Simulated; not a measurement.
# FePd, PBE: a self-consistent calculation at fixed positions

Program: an electronic-structure code (development build), plane waves with its own PAW datasets. The cell is a known structure type with other elements put in, at an estimated volume. It was generated, and needn't be a real material.

## Input

Lengths are in Å, energies in eV and positions fractional. Keys for the starting density, mixing and convergence are left out.

```yaml
crystal:
  lattice:
    - [2.646268, 0.0, 0.0]
    - [0.0, 2.646268, 0.0]
    - [0.0, 0.0, 3.742176]
  atoms:
    - { symbol: Fe, position: [0.0, 0.0, 0.0] }
    - { symbol: Pd, position: [0.5, 0.5, 0.5] }
kpoints:
  mp_grid: { grid: [7, 7, 5], shift: [0.5, 0.5, 0.5] }
magnetization:
  spin_polarized: false
scf:
  occupations: { method: gaussian, width: 0.0333 }
  lower_state_search: "off"
hamiltonian:
  pseudopotentials: { kind: paw }
  xc: pbe
basis:
  ecutwfc: 420
```

## Result

- Free energy: -11452.5349 eV per cell, -5726.2674 eV per atom (its zero depends on the PAW datasets)
- Energy extrapolated to zero smearing: -11452.5325 eV per cell
- Valence electrons: 34
- k-points at the start of the run: 30
- Spin: not polarised

Electrons near each atom are the smooth valence density's integral over a sphere (radii in Å: Fe 1.40, Pd 1.40). The spheres may overlap, only waves up to 11 Å⁻¹ are summed, and the values aren't ionic charges.

| Atom | Electrons |
|---|---|
| Fe 1 | 15.75 |
| Pd 2 | 17.54 |

Long-wave Fourier components of the smooth valence density, as its integral over the cell times exp(-iG·r), in electrons:

| h k l | d, Å | Re | Im |
|---|---|---|---|
| 0 0 1 | 3.742 | -0.71 | 0.00 |
| 0 1 0 | 2.646 | 0.16 | 0.00 |
| 1 0 0 | 2.646 | 0.16 | 0.00 |
| 0 1 1 | 2.161 | 17.2 | 0.00 |
| 0 1 -1 | 2.161 | 17.2 | 0.00 |
| 1 0 1 | 2.161 | 17.2 | 0.00 |
| 1 0 -1 | 2.161 | 17.2 | 0.00 |
| 1 1 0 | 1.871 | 14.4 | 0.00 |
| 1 -1 0 | 1.871 | 14.4 | 0.00 |
| 0 0 2 | 1.871 | 14.4 | 0.00 |
| 1 1 1 | 1.674 | 1.50 | 0.00 |
| 1 1 -1 | 1.674 | 1.50 | 0.00 |
| 1 -1 1 | 1.674 | 1.50 | 0.00 |
| 1 -1 -1 | 1.674 | 1.50 | 0.00 |

This state isn't known to be the ground state.
